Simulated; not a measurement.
# BaSnAg2Se4, PBE: a self-consistent calculation at fixed positions

Program: an electronic-structure code (development build), plane waves with its own PAW datasets. The cell is strained, with displaced atoms. It was generated, and needn't be a real material.

## Input

Lengths are in Å, energies in eV and positions fractional. Keys for the starting density, mixing and convergence are left out.

```yaml
crystal:
  lattice:
    - [-3.593396, 3.802089, 4.216716]
    - [3.60721, -3.787645, 4.215513]
    - [3.617309, 3.810333, -4.203724]
  atoms:
    - { symbol: Ba, position: [0.995569, 0.002953, 0.986693] }
    - { symbol: Sn, position: [0.486951, 0.482979, 0.999017] }
    - { symbol: Ag, position: [0.734055, 0.151112, 0.510525] }
    - { symbol: Ag, position: [0.276461, 0.820251, 0.567778] }
    - { symbol: Se, position: [0.560026, 0.539898, 0.379829] }
    - { symbol: Se, position: [0.142191, 0.110883, 0.577963] }
    - { symbol: Se, position: [0.548884, 0.968261, 0.105652] }
    - { symbol: Se, position: [0.861485, 0.43895, 0.977229] }
kpoints:
  mp_grid: { grid: [3, 4, 4], shift: [0.5, 0.0, 0.5] }
magnetization:
  spin_polarized: false
scf:
  occupations: { method: fermi_dirac }
  lower_state_search: "off"
hamiltonian:
  pseudopotentials: { kind: paw }
  xc: pbe
basis:
  ecutwfc: 420
```

## Result

- Free energy: -49034.4119 eV per cell, -6129.3015 eV per atom (its zero depends on the PAW datasets)
- Energy extrapolated to zero smearing: -49034.4088 eV per cell
- Valence electrons: 126
- k-points at the start of the run: 24
- Spin: not polarised

Electrons near each atom are the smooth valence density's integral over a sphere (radii in Å: Ba 1.40, Sn 1.40, Ag 1.40, Se 1.40). The spheres may overlap, only waves up to 11 Å⁻¹ are summed, and the values aren't ionic charges.

| Atom | Electrons |
|---|---|
| Ba 1 | 7.31 |
| Sn 2 | 12.36 |
| Ag 3 | 18.36 |
| Ag 4 | 18.02 |
| Se 5 | 15.15 |
| Se 6 | 15.20 |
| Se 7 | 15.28 |
| Se 8 | 15.02 |

Long-wave Fourier components of the smooth valence density, as its integral over the cell times exp(-iG·r), in electrons:

| h k l | d, Å | Re | Im |
|---|---|---|---|
| 1 0 0 | 5.660 | -17.8 | 8.77 |
| 0 1 -1 | 5.641 | -26.4 | -7.34 |
| 0 1 0 | 5.495 | 10.1 | -7.88 |
| 1 0 -1 | 5.477 | -15.7 | -4.36 |
| 0 0 1 | 5.257 | -11.1 | -1.19 |
| 1 -1 0 | 5.224 | -9.27 | -0.54 |
| 1 1 -1 | 4.216 | -35.3 | -0.79 |
| 1 -1 1 | 3.806 | 6.29 | -5.05 |
| 1 -1 -1 | 3.612 | -5.49 | 2.38 |
| 1 1 0 | 3.296 | 27.7 | -25.3 |
| 1 1 -2 | 3.281 | 26.9 | -22.4 |
| 0 2 -1 | 3.281 | 32.2 | 45.0 |
| 2 0 -1 | 3.281 | 46.1 | 40.7 |
| 1 0 1 | 3.139 | 11.0 | 31.5 |

This state isn't known to be the ground state.
